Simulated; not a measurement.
# Mg4Ni4Ge4, r2SCAN: a self-consistent calculation at fixed positions

Program: an electronic-structure code (development build), plane waves with its own PAW datasets. The cell is strained, with displaced atoms. It was generated, and needn't be a real material.

## Input

Lengths are in Å, energies in eV and positions fractional. Keys for the starting density, mixing and convergence are left out.

```yaml
crystal:
  lattice:
    - [6.595465, -0.000151, 0.022465]
    - [-9.5e-05, 4.201986, -0.015322]
    - [0.024091, -0.026126, 7.120623]
  atoms:
    - { symbol: Mg, position: [0.960011, 0.270964, 0.704515] }
    - { symbol: Mg, position: [0.498879, 0.766564, 0.221304] }
    - { symbol: Mg, position: [0.512429, 0.238605, 0.817768] }
    - { symbol: Mg, position: [0.008469, 0.768602, 0.311032] }
    - { symbol: Ni, position: [0.338389, 0.268525, 0.439625] }
    - { symbol: Ni, position: [0.147341, 0.731178, 0.951125] }
    - { symbol: Ni, position: [0.780557, 0.279856, 0.017539] }
    - { symbol: Ni, position: [0.658681, 0.762014, 0.557184] }
    - { symbol: Ge, position: [0.221831, 0.235543, 0.108312] }
    - { symbol: Ge, position: [0.321492, 0.714609, 0.642296] }
    - { symbol: Ge, position: [0.713114, 0.214795, 0.3939] }
    - { symbol: Ge, position: [0.770089, 0.682186, 0.880462] }
kpoints:
  mp_grid: { grid: [3, 4, 3], shift: [0.5, 0.5, 0.0] }
magnetization:
  spin_polarized: false
scf:
  occupations: { method: fermi_dirac, width: 0.0856 }
  lower_state_search: "off"
hamiltonian:
  pseudopotentials: { kind: paw }
  xc: r2scan
basis:
  ecutwfc: 500
```

## Result

- Free energy: -48299.6737 eV per cell, -4024.9728 eV per atom (its zero depends on the PAW datasets)
- Energy extrapolated to zero smearing: -48299.6153 eV per cell
- Valence electrons: 168
- k-points at the start of the run: 18
- Spin: not polarised

Electrons near each atom are the smooth valence density's integral over a sphere (radii in Å: Mg 1.40, Ni 1.38, Ge 1.40). The spheres may overlap, only waves up to 11 Å⁻¹ are summed, and the values aren't ionic charges.

| Atom | Electrons |
|---|---|
| Mg 1 | 9.00 |
| Mg 2 | 8.95 |
| Mg 3 | 9.15 |
| Mg 4 | 8.80 |
| Ni 5 | 17.65 |
| Ni 6 | 17.71 |
| Ni 7 | 18.08 |
| Ni 8 | 17.89 |
| Ge 9 | 13.03 |
| Ge 10 | 13.13 |
| Ge 11 | 13.16 |
| Ge 12 | 13.64 |

Long-wave Fourier components of the smooth valence density, as its integral over the cell times exp(-iG·r), in electrons:

| h k l | d, Å | Re | Im |
|---|---|---|---|
| 0 0 1 | 7.120 | 2.08 | 5.38 |
| 1 0 0 | 6.595 | -9.63 | 6.38 |
| 1 0 1 | 4.855 | 18.7 | 1.17 |
| 1 0 -1 | 4.822 | 33.1 | -0.22 |
| 0 1 0 | 4.202 | -7.78 | -0.83 |
| 0 1 -1 | 3.630 | 9.38 | 5.58 |
| 0 1 1 | 3.607 | -22.2 | -10.8 |
| 0 0 2 | 3.560 | 27.3 | 10.2 |
| 1 -1 0 | 3.544 | -6.10 | -3.39 |
| 1 1 0 | 3.544 | 0.92 | 3.14 |
| 2 0 0 | 3.298 | -36.0 | -4.48 |
| 1 -1 1 | 3.185 | -24.5 | -23.6 |
| 1 1 -1 | 3.176 | 9.23 | -6.36 |
| 1 1 1 | 3.169 | 22.7 | 0.43 |

This state isn't known to be the ground state.
